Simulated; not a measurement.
# O2Be2Br6, a composed functional: a self-consistent calculation at fixed positions

Program: an electronic-structure code (development build), plane waves with its own PAW datasets. The cell is a known structure type with other elements put in, then strained and with its atoms displaced. It was generated, and needn't be a real material.

## Input

Lengths are in Å, energies in eV and positions fractional. Keys for the starting density, mixing and convergence are left out.

```yaml
crystal:
  lattice:
    - [-0.032368, 3.782297, -0.021123]
    - [8.33602, -1.96185, -0.070148]
    - [3.768776, 0.015315, -8.204056]
  atoms:
    - { symbol: O, position: [0.722962, 0.471121, 0.590414] }
    - { symbol: O, position: [0.243078, 0.508587, 0.434241] }
    - { symbol: Be, position: [0.240928, 0.399009, 0.70214] }
    - { symbol: Be, position: [0.766104, 0.602376, 0.338492] }
    - { symbol: Br, position: [0.334047, 0.685058, 0.752573] }
    - { symbol: Br, position: [0.692599, 0.347396, 0.245578] }
    - { symbol: Br, position: [0.63368, 0.223575, 0.941108] }
    - { symbol: Br, position: [0.395329, 0.762443, 0.057705] }
    - { symbol: Br, position: [0.024722, 0.101659, 0.641602] }
    - { symbol: Br, position: [0.921706, 0.926216, 0.33254] }
kpoints:
  mp_grid: { grid: [5, 3, 3], shift: [0.0, 0.5, 0.0] }
magnetization:
  spin_polarized: false
scf:
  occupations: { method: fermi_dirac }
  lower_state_search: "off"
hamiltonian:
  pseudopotentials: { kind: paw }
  xc: { exchange: slater, correlation: lda }
basis:
  ecutwfc: 420
```

## Result

- Free energy: -17442.4173 eV per cell, -1744.2417 eV per atom (its zero depends on the PAW datasets)
- Energy extrapolated to zero smearing: -17442.1170 eV per cell
- Valence electrons: 58
- k-points at the start of the run: 23
- Spin: not polarised

Electrons near each atom are the smooth valence density's integral over a sphere (radii in Å: O 0.95, Be 1.31, Br 1.40). The spheres may overlap, only waves up to 11 Å⁻¹ are summed, and the values aren't ionic charges.

| Atom | Electrons |
|---|---|
| O 1 | 5.34 |
| O 2 | 5.30 |
| Be 3 | 1.33 |
| Be 4 | 1.33 |
| Br 5 | 5.76 |
| Br 6 | 5.76 |
| Br 7 | 5.81 |
| Br 8 | 5.76 |
| Br 9 | 5.75 |
| Br 10 | 5.78 |

Long-wave Fourier components of the smooth valence density, as its integral over the cell times exp(-iG·r), in electrons:

| h k l | d, Å | Re | Im |
|---|---|---|---|
| 0 0 1 | 8.167 | -6.65 | 0.43 |
| 0 1 0 | 7.525 | -7.88 | -0.97 |
| 0 1 1 | 7.298 | 7.67 | 0.80 |
| 0 1 -1 | 4.636 | 5.50 | 1.65 |
| 0 1 2 | 4.477 | -2.90 | 0.04 |
| 0 2 1 | 4.157 | -7.05 | -2.78 |
| 0 0 2 | 4.083 | -0.52 | -1.17 |
| 0 2 0 | 3.763 | 1.90 | 0.78 |
| 1 -1 0 | 3.685 | -2.73 | 2.46 |
| 1 0 0 | 3.650 | -2.18 | 1.97 |
| 0 2 2 | 3.649 | 0.15 | -1.47 |
| 1 0 1 | 3.485 | -5.13 | -0.68 |
| 1 -1 -1 | 3.483 | -6.98 | 0.14 |
| 1 -1 1 | 3.248 | -8.71 | -1.30 |

This state isn't known to be the ground state.
